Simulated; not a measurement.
# Fe2Si4Tm4, r2SCAN: a self-consistent calculation at fixed positions

Program: an electronic-structure code (development build), plane waves with its own PAW datasets. The cell is a known structure type with other elements put in, then strained and with its atoms displaced. It was generated, and needn't be a real material.

## Input

Lengths are in Å, energies in eV and positions fractional. Keys for the starting density, mixing and convergence are left out.

```yaml
crystal:
  lattice:
    - [-0.045619, 4.1526, 0.016758]
    - [5.156915, -2.133891, 0.007335]
    - [-0.524081, 2.046344, -8.73258]
  atoms:
    - { symbol: Fe, position: [0.245084, 0.910347, 0.376036] }
    - { symbol: Fe, position: [0.742331, 0.106507, 0.627924] }
    - { symbol: Si, position: [0.372289, 0.277963, 0.561576] }
    - { symbol: Si, position: [0.657114, 0.739817, 0.429125] }
    - { symbol: Si, position: [0.514258, 0.863151, 0.87529] }
    - { symbol: Si, position: [0.506111, 0.117472, 0.136216] }
    - { symbol: Tm, position: [0.976507, 0.671045, 0.680127] }
    - { symbol: Tm, position: [0.012577, 0.328587, 0.332126] }
    - { symbol: Tm, position: [0.177008, 0.262784, 0.894213] }
    - { symbol: Tm, position: [0.844457, 0.731422, 0.096857] }
kpoints:
  mp_grid: { grid: [5, 4, 2], shift: [0.0, 0.0, 0.0] }
magnetization:
  spin_polarized: false
scf:
  occupations: { method: fermi_dirac, width: 0.0202 }
  lower_state_search: standard
hamiltonian:
  pseudopotentials: { kind: paw }
  xc: r2scan
basis:
  ecutwfc: 500
```

## Result

- Free energy: -63219.6596 eV per cell, -6321.9660 eV per atom (its zero depends on the PAW datasets)
- Energy extrapolated to zero smearing: -63219.6133 eV per cell
- Valence electrons: 140
- k-points at the start of the run: 22
- Spin: not polarised

Electrons near each atom are the smooth valence density's integral over a sphere (radii in Å: Fe 1.40, Si 1.40, Tm 1.40). The spheres may overlap, only waves up to 11 Å⁻¹ are summed, and the values aren't ionic charges.

| Atom | Electrons |
|---|---|
| Fe 1 | 16.02 |
| Fe 2 | 15.90 |
| Si 3 | 3.61 |
| Si 4 | 3.62 |
| Si 5 | 3.50 |
| Si 6 | 3.49 |
| Tm 7 | 20.97 |
| Tm 8 | 20.98 |
| Tm 9 | 20.93 |
| Tm 10 | 20.95 |

Long-wave Fourier components of the smooth valence density, as its integral over the cell times exp(-iG·r), in electrons:

| h k l | d, Å | Re | Im |
|---|---|---|---|
| 0 0 1 | 8.739 | -8.22 | 1.66 |
| 0 1 0 | 5.124 | 3.71 | -1.06 |
| 0 1 -1 | 4.542 | -11.1 | 3.48 |
| 0 0 2 | 4.370 | -8.35 | 2.52 |
| 0 1 1 | 4.308 | -4.10 | 1.90 |
| 1 -1 1 | 3.799 | 36.1 | -0.51 |
| 1 -1 0 | 3.774 | 1.03 | -4.11 |
| 1 0 0 | 3.754 | 46.7 | 0.47 |
| 1 0 1 | 3.707 | -4.80 | -1.65 |
| 0 1 -2 | 3.429 | -30.0 | -0.27 |
| 1 -1 2 | 3.252 | -10.3 | 2.85 |
| 1 0 -1 | 3.238 | 0.72 | 0.38 |
| 0 1 2 | 3.230 | 44.3 | 0.92 |
| 1 -1 -1 | 3.206 | 32.4 | -2.59 |

This state isn't known to be the ground state.
